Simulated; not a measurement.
# Li2Cl2Ho2Ni2Sb2, revPBE: a self-consistent calculation at fixed positions

Program: an electronic-structure code (development build), plane waves with its own PAW datasets. The cell is a stack of two films. It was generated, and needn't be a real material.

## Input

Lengths are in Å, energies in eV and positions fractional. Keys for the starting density, mixing and convergence are left out.

```yaml
crystal:
  lattice:
    - [4.274376, -0.041616, -0.128428]
    - [2.101147, 3.511154, -0.014133]
    - [-0.446666, 0.201124, 14.144217]
  atoms:
    - { symbol: Li, position: [0.697489, 0.073825, 0.128025], spin: 0.0 }
    - { symbol: Li, position: [0.034063, 0.417531, 0.299443], spin: 0.0 }
    - { symbol: Cl, position: [0.029084, 0.428661, 0.038949], spin: 0.0 }
    - { symbol: Cl, position: [0.365168, 0.75123, 0.215023], spin: 0.0 }
    - { symbol: Ho, position: [0.951989, 0.789889, 0.583766], spin: 4.0 }
    - { symbol: Ho, position: [0.319703, 0.098024, 0.897847], spin: 4.0 }
    - { symbol: Ni, position: [0.632571, 0.433858, 0.507542], spin: 2.0 }
    - { symbol: Ni, position: [0.969926, 0.769898, 0.816473], spin: 2.0 }
    - { symbol: Sb, position: [0.288331, 0.109944, 0.425468], spin: 0.0 }
    - { symbol: Sb, position: [0.645081, 0.43875, 0.741215], spin: 0.0 }
kpoints:
  mp_grid: { grid: [5, 5, 2], shift: [0.5, 0.0, 0.0] }
magnetization:
  spin_polarized: true
scf:
  occupations: { method: cold, width: 0.1175 }
hamiltonian:
  pseudopotentials: { kind: paw }
  xc: revpbe
basis:
  ecutwfc: 420
```

## Result

- Free energy: -49904.9604 eV per cell, -4990.4960 eV per atom (its zero depends on the PAW datasets)
- Energy extrapolated to zero smearing: -49904.9507 eV per cell
- Valence electrons: 128
- k-points at the start of the run: 26
- Spin: collinear
- Total spin moment of the cell: about 7.4 μB

Electrons near each atom are the smooth valence density's integral over a sphere (radii in Å: Li 1.40, Cl 1.28, Ho 1.40, Ni 1.38, Sb 1.40). The spheres may overlap, only waves up to 11 Å⁻¹ are summed, and the values aren't ionic charges. The spin moments are the program's own, from other spheres that don't overlap.

| Atom | Electrons | Spin moment, μB |
|---|---|---|
| Li 1 | 2.42 | 0.00 |
| Li 2 | 3.04 | 0.00 |
| Cl 3 | 6.32 | 0.00 |
| Cl 4 | 6.24 | 0.00 |
| Ho 5 | 18.97 | 3.65 |
| Ho 6 | 19.09 | 3.52 |
| Ni 7 | 17.75 | 0.05 |
| Ni 8 | 17.81 | 0.03 |
| Sb 9 | 13.31 | 0.00 |
| Sb 10 | 13.24 | 0.00 |

Long-wave Fourier components of the smooth valence density, as its integral over the cell times exp(-iG·r), in electrons:

| h k l | d, Å | Re | Im |
|---|---|---|---|
| 0 0 1 | 14.120 | -16.5 | 34.5 |
| 0 0 2 | 7.060 | 12.6 | 15.6 |
| 0 0 3 | 4.707 | -36.1 | 7.37 |
| 1 0 0 | 3.683 | 6.68 | -0.28 |
| 1 0 -1 | 3.623 | 15.5 | -27.8 |
| 1 1 0 | 3.623 | -3.38 | 2.31 |
| 1 1 -1 | 3.541 | -3.20 | -4.96 |
| 0 1 0 | 3.530 | -1.08 | 4.72 |
| 0 0 4 | 3.530 | 3.14 | -12.4 |
| 1 0 1 | 3.507 | -8.69 | -4.80 |
| 1 1 1 | 3.478 | -35.1 | 1.92 |
| 0 1 1 | 3.447 | 0.19 | -3.98 |
| 0 1 -1 | 3.403 | 24.1 | -1.43 |
| 1 0 -2 | 3.359 | -29.0 | 3.09 |

This state isn't known to be the ground state. An open f shell has many self-consistent states, and a run often ends in a higher one.
